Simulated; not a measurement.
# Ga2Ba2Ho2H2, PBE: a self-consistent calculation at fixed positions

Program: an electronic-structure code (development build), plane waves with its own PAW datasets. The cell is a known structure type with other elements put in, at an estimated volume. It was generated, and needn't be a real material.

## Input

Lengths are in Å, energies in eV and positions fractional. Keys for the starting density, mixing and convergence are left out.

```yaml
crystal:
  lattice:
    - [2.24172518, 3.88278238, 5.36795625]
    - [-2.24172518, 3.88278238, 0.0]
    - [2.24172518, 3.88278238, -5.36795625]
  atoms:
    - { symbol: Ga, position: [0.3885, 0.3334, 0.9448] }
    - { symbol: Ga, position: [0.8885, 0.3334, 0.4448] }
    - { symbol: Ba, position: [0.0, 0.0, 0.0] }
    - { symbol: Ba, position: [0.5, 0.0, 0.5] }
    - { symbol: Ho, position: [0.10495, 0.6666, 0.56175], spin: 4.0 }
    - { symbol: Ho, position: [0.60495, 0.6666, 0.06175], spin: -4.0 }
    - { symbol: H, position: [0.26985, 0.6666, 0.39685] }
    - { symbol: H, position: [0.76985, 0.6666, 0.89685] }
kpoints:
  mp_grid: { grid: [3, 5, 3], shift: [0.0, 0.0, 0.0] }
magnetization:
  spin_polarized: true
scf:
  occupations: { method: gaussian, width: 0.0133 }
hamiltonian:
  pseudopotentials: { kind: paw }
  xc: pbe
basis:
  ecutwfc: 420
```

## Result

- Free energy: -42135.6532 eV per cell, -5266.9566 eV per atom (its zero depends on the PAW datasets)
- Energy extrapolated to zero smearing: -42135.6530 eV per cell
- Valence electrons: 90
- k-points at the start of the run: 23
- Spin: collinear
- Total spin moment of the cell: about 0.0 μB

Electrons near each atom are the smooth valence density's integral over a sphere (radii in Å: Ga 1.40, Ba 1.40, Ho 1.40, H 0.66). The spheres may overlap, only waves up to 11 Å⁻¹ are summed, and the values aren't ionic charges. The spin moments are the program's own, from other spheres that don't overlap.

| Atom | Electrons | Spin moment, μB |
|---|---|---|
| Ga 1 | 12.22 | -0.01 |
| Ga 2 | 12.22 | 0.01 |
| Ba 3 | 7.36 | -0.01 |
| Ba 4 | 7.36 | 0.01 |
| Ho 5 | 19.20 | 3.43 |
| Ho 6 | 19.20 | -3.43 |
| H 7 | 0.75 | 0.00 |
| H 8 | 0.75 | 0.00 |

Long-wave Fourier components of the smooth valence density, as its integral over the cell times exp(-iG·r), in electrons:

| h k l | d, Å | Re | Im |
|---|---|---|---|
| 1 0 -1 | 5.368 | -41.0 | 3.05 |
| 1 1 1 | 3.883 | -16.8 | -10.6 |
| 0 1 0 | 3.883 | -16.8 | 10.6 |
| 1 0 1 | 3.883 | -16.8 | 10.6 |
| 0 1 2 | 3.146 | 15.9 | 8.24 |
| 2 1 0 | 3.146 | 42.1 | 5.88 |
| 0 0 2 | 3.146 | 42.0 | -5.90 |
| 1 -1 -1 | 3.146 | 42.1 | 5.88 |
| 1 1 -1 | 3.146 | 15.9 | -8.24 |
| 2 0 0 | 3.146 | 15.9 | -8.25 |
| 2 0 -2 | 2.684 | 39.7 | -0.29 |
| 2 1 2 | 2.242 | 40.7 | 0.00 |
| 1 2 1 | 2.242 | 40.7 | 0.00 |
| 1 -1 1 | 2.242 | 40.7 | -0.01 |

This state isn't known to be the ground state. An open f shell has many self-consistent states, and a run often ends in a higher one.
